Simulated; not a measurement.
# BCN2PH3, B3LYP5: a self-consistent calculation at fixed positions

Program: an electronic-structure code (development build), plane waves with its own PAW datasets. The system is an isolated atom, molecule or cluster in a periodic box.

## Input

Lengths are in Å, energies in eV and positions fractional. Keys for the starting density, mixing and convergence are left out.

```yaml
crystal:
  lattice:
    - [11.914969, 0.0, 0.0]
    - [0.0, 13.681119, 0.0]
    - [0.0, 0.0, 10.818111]
  atoms:
    - { symbol: B, position: [0.520177535, 0.620499114, 0.571039539], spin: 1.0 }
    - { symbol: C, position: [0.440419958, 0.593027149, 0.454238765] }
    - { symbol: "N", position: [0.459718955, 0.521997679, 0.385482937] }
    - { symbol: "N", position: [0.552041582, 0.458174295, 0.39901279] }
    - { symbol: P, position: [0.544408709, 0.369729389, 0.488015134] }
    - { symbol: H, position: [0.518931233, 0.691957105, 0.614517063] }
    - { symbol: H, position: [0.366015437, 0.639236146, 0.442228135] }
    - { symbol: H, position: [0.633984563, 0.308042895, 0.501401981] }
kpoints:
  mp_grid: { grid: [1, 1, 1], shift: [0, 0, 0] }
magnetization:
  spin_polarized: true
scf:
  occupations: { method: fermi_dirac, width: 0.0105 }
hamiltonian:
  pseudopotentials: { kind: paw }
  xc: b3lyp5
basis:
  ecutwfc: 420
```

## Result

- Free energy: -1977.6374 eV per cell, -247.2047 eV per atom (its zero depends on the PAW datasets)
- Valence electrons: 25
- k-points at the start of the run: 1
- Spin: collinear
- Total spin moment of the cell: about 1.0 μB

Electrons near each atom are the smooth valence density's integral over a sphere (radii in Å: B 1.15, C 1.06, N 1.02, P 1.39, H 0.66). The spheres may overlap, only waves up to 11 Å⁻¹ are summed, and the values aren't ionic charges. The spin moments are the program's own, from other spheres that don't overlap.

| Atom | Electrons | Spin moment, μB |
|---|---|---|
| B 1 | 2.93 | 0.08 |
| C 2 | 4.81 | 0.00 |
| N 3 | 5.46 | 0.01 |
| N 4 | 5.26 | 0.01 |
| P 5 | 5.50 | 0.00 |
| H 6 | 0.89 | 0.01 |
| H 7 | 0.86 | 0.01 |
| H 8 | 0.79 | 0.00 |

Long-wave Fourier components of the smooth valence density, as its integral over the cell times exp(-iG·r), in electrons:

| h k l | d, Å | Re | Im |
|---|---|---|---|
| 0 1 0 | 13.681 | -19.6 | 0.79 |
| 1 0 0 | 11.915 | -22.5 | 0.68 |
| 0 0 1 | 10.818 | -20.8 | -6.04 |
| 1 1 0 | 8.985 | 20.7 | -1.01 |
| 1 -1 0 | 8.985 | 14.8 | 0.80 |
| 0 1 1 | 8.486 | 15.0 | 5.76 |
| 0 1 -1 | 8.486 | 17.1 | -6.54 |
| 1 0 1 | 8.009 | 18.0 | 4.81 |
| 1 0 -1 | 8.009 | 19.3 | -6.04 |
| 1 1 1 | 6.912 | -15.6 | -5.96 |
| 1 1 -1 | 6.912 | -18.7 | 7.20 |
| 1 -1 1 | 6.912 | -12.5 | -5.04 |
| 1 -1 -1 | 6.912 | -11.2 | 4.17 |
| 0 2 0 | 6.841 | 8.38 | -1.53 |

This state isn't known to be the ground state.
